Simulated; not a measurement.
# NiCr2S4, a composed functional: a self-consistent calculation at fixed positions

Program: an electronic-structure code (development build), plane waves with its own PAW datasets. The cell matches entry 1008079 of the Crystallography Open Database, at 0.990 times its volume per atom.

## Input

Lengths are in Å, energies in eV and positions fractional. Keys for the starting density, mixing and convergence are left out.

```yaml
crystal:
  lattice:
    - [-3.06130275, 1.70400665, 5.54954108]
    - [2.85787823, -1.70400665, 5.54954108]
    - [3.06130275, 1.70400665, -5.54954108]
  atoms:
    - { symbol: Ni, position: [0.5, 0.5, 0.0] }
    - { symbol: Cr, position: [0.242, 0.2513, 0.0093] }
    - { symbol: Cr, position: [0.758, 0.7487, 0.9907] }
    - { symbol: S, position: [0.87, 0.218, 0.348] }
    - { symbol: S, position: [0.13, 0.782, 0.652] }
    - { symbol: S, position: [0.381, 0.704, 0.323] }
    - { symbol: S, position: [0.619, 0.296, 0.677] }
kpoints:
  mp_grid: { grid: [6, 4, 6], shift: [0.0, 0.5, 0.0] }
magnetization:
  spin_polarized: false
scf:
  occupations: { method: fermi_dirac }
  lower_state_search: "off"
hamiltonian:
  pseudopotentials: { kind: paw }
  xc:
    exchange: { pbe: { weight: 1.0, kappa: 0.962, mu: 0.168 } }
    correlation: pbe
basis:
  ecutwfc: 420
```

## Result

- Free energy: -16115.1383 eV per cell, -2302.1626 eV per atom (its zero depends on the PAW datasets)
- Energy extrapolated to zero smearing: -16114.9552 eV per cell
- Valence electrons: 70
- k-points at the start of the run: 72
- Spin: not polarised

Electrons near each atom are the smooth valence density's integral over a sphere (radii in Å: Ni 1.38, Cr 1.40, S 1.32). The spheres may overlap, only waves up to 11 Å⁻¹ are summed, and the values aren't ionic charges.

| Atom | Electrons |
|---|---|
| Ni 1 | 17.78 |
| Cr 2 | 13.47 |
| Cr 3 | 13.47 |
| S 4 | 5.42 |
| S 5 | 5.42 |
| S 6 | 5.37 |
| S 7 | 5.37 |

Long-wave Fourier components of the smooth valence density, as its integral over the cell times exp(-iG·r), in electrons:

| h k l | d, Å | Re | Im |
|---|---|---|---|
| 1 1 -1 | 5.550 | -7.74 | 0.00 |
| 1 0 -1 | 5.262 | -14.0 | 0.00 |
| 0 1 0 | 5.183 | -17.1 | 0.00 |
| 0 1 -1 | 3.258 | -13.3 | 0.00 |
| 1 0 0 | 3.258 | -13.3 | 0.00 |
| 2 1 -2 | 3.163 | -15.9 | 0.00 |
| 1 2 -1 | 3.112 | -15.6 | 0.00 |
| 1 -1 -1 | 2.959 | 27.1 | 0.00 |
| 0 0 1 | 2.953 | 26.8 | 0.00 |
| 1 -1 0 | 2.953 | 26.8 | 0.00 |
| 2 2 -2 | 2.775 | 21.5 | 0.00 |
| 2 0 -2 | 2.631 | 2.90 | 0.00 |
| 1 1 -2 | 2.617 | -10.7 | 0.00 |
| 2 0 -1 | 2.617 | -10.7 | 0.00 |

This state isn't known to be the ground state.
